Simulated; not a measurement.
# Au8Ir8, PBE: a self-consistent calculation at fixed positions

Program: an electronic-structure code (development build), plane waves with its own PAW datasets. The cell is a slab in vacuum. It was generated, and needn't be a real material.

## Input

Lengths are in Å, energies in eV and positions fractional. Keys for the starting density, mixing and convergence are left out.

```yaml
crystal:
  lattice:
    - [3.668412, 0.0, 0.0]
    - [-1.875362, 3.163457, 0.0]
    - [0.0, 0.0, 28.983858]
  atoms:
    - { symbol: Au, position: [0.314349, 0.656144, 0.021404] }
    - { symbol: Au, position: [0.280085, 0.661448, 0.198464] }
    - { symbol: Au, position: [0.253953, 0.640412, 0.373249] }
    - { symbol: Au, position: [0.2087, 0.63875, 0.546997] }
    - { symbol: Au, position: [0.62746, 0.330496, 0.109869] }
    - { symbol: Au, position: [0.61185, 0.325197, 0.285775] }
    - { symbol: Au, position: [0.553669, 0.29942, 0.462156] }
    - { symbol: Au, position: [0.549848, 0.324935, 0.634815] }
    - { symbol: Ir, position: [0.967967, 0.994544, 0.153179] }
    - { symbol: Ir, position: [0.935767, 0.986075, 0.327716] }
    - { symbol: Ir, position: [0.890349, 0.968633, 0.504431] }
    - { symbol: Ir, position: [0.83145, 0.963996, 0.68166] }
    - { symbol: Ir, position: [0.986382, 0.013068, 0.063601] }
    - { symbol: Ir, position: [0.950239, 0.988849, 0.24049] }
    - { symbol: Ir, position: [0.875084, 0.964359, 0.416347] }
    - { symbol: Ir, position: [0.880156, 0.989738, 0.589592] }
kpoints:
  mp_grid: { grid: [6, 6, 1], shift: [0.5, 0.5, 0.0] }
magnetization:
  spin_polarized: false
scf:
  occupations: { method: fermi_dirac }
  lower_state_search: "off"
hamiltonian:
  pseudopotentials: { kind: paw }
  xc: pbe
basis:
  ecutwfc: 420
```

## Result

- Free energy: -200649.6977 eV per cell, -12540.6061 eV per atom (its zero depends on the PAW datasets)
- Energy extrapolated to zero smearing: -200649.4326 eV per cell
- Valence electrons: 288
- k-points at the start of the run: 18
- Spin: not polarised

Electrons near each atom are the smooth valence density's integral over a sphere (radii in Å: Au 1.40, Ir 1.40). The spheres may overlap, only waves up to 11 Å⁻¹ are summed, and the values aren't ionic charges.

| Atom | Electrons |
|---|---|
| Au 1 | 18.10 |
| Au 2 | 18.60 |
| Au 3 | 18.59 |
| Au 4 | 18.67 |
| Au 5 | 18.54 |
| Au 6 | 18.60 |
| Au 7 | 18.59 |
| Au 8 | 18.44 |
| Ir 9 | 16.69 |
| Ir 10 | 16.74 |
| Ir 11 | 16.86 |
| Ir 12 | 15.89 |
| Ir 13 | 16.52 |
| Ir 14 | 16.76 |
| Ir 15 | 16.72 |
| Ir 16 | 16.69 |

Long-wave Fourier components of the smooth valence density, as its integral over the cell times exp(-iG·r), in electrons:

| h k l | d, Å | Re | Im |
|---|---|---|---|
| 0 0 1 | 28.984 | -61.6 | -85.0 |
| 0 0 2 | 14.492 | 20.2 | -57.7 |
| 0 0 3 | 9.661 | 12.1 | -3.36 |
| 0 0 4 | 7.246 | -10.5 | -11.8 |
| 0 0 5 | 5.797 | -0.17 | -22.8 |
| 0 0 6 | 4.831 | 10.9 | -9.39 |
| 0 0 7 | 4.141 | -2.96 | -1.97 |
| 0 0 8 | 3.623 | -2.93 | -12.9 |
| 0 0 9 | 3.220 | 6.55 | -8.57 |
| 1 -1 0 | 3.191 | 33.5 | 18.1 |
| 1 -1 1 | 3.172 | -10.7 | -7.36 |
| 1 -1 -1 | 3.172 | -11.0 | 4.00 |
| 0 1 0 | 3.163 | 33.2 | 3.79 |
| 1 0 0 | 3.156 | 23.2 | 17.7 |

This state isn't known to be the ground state.
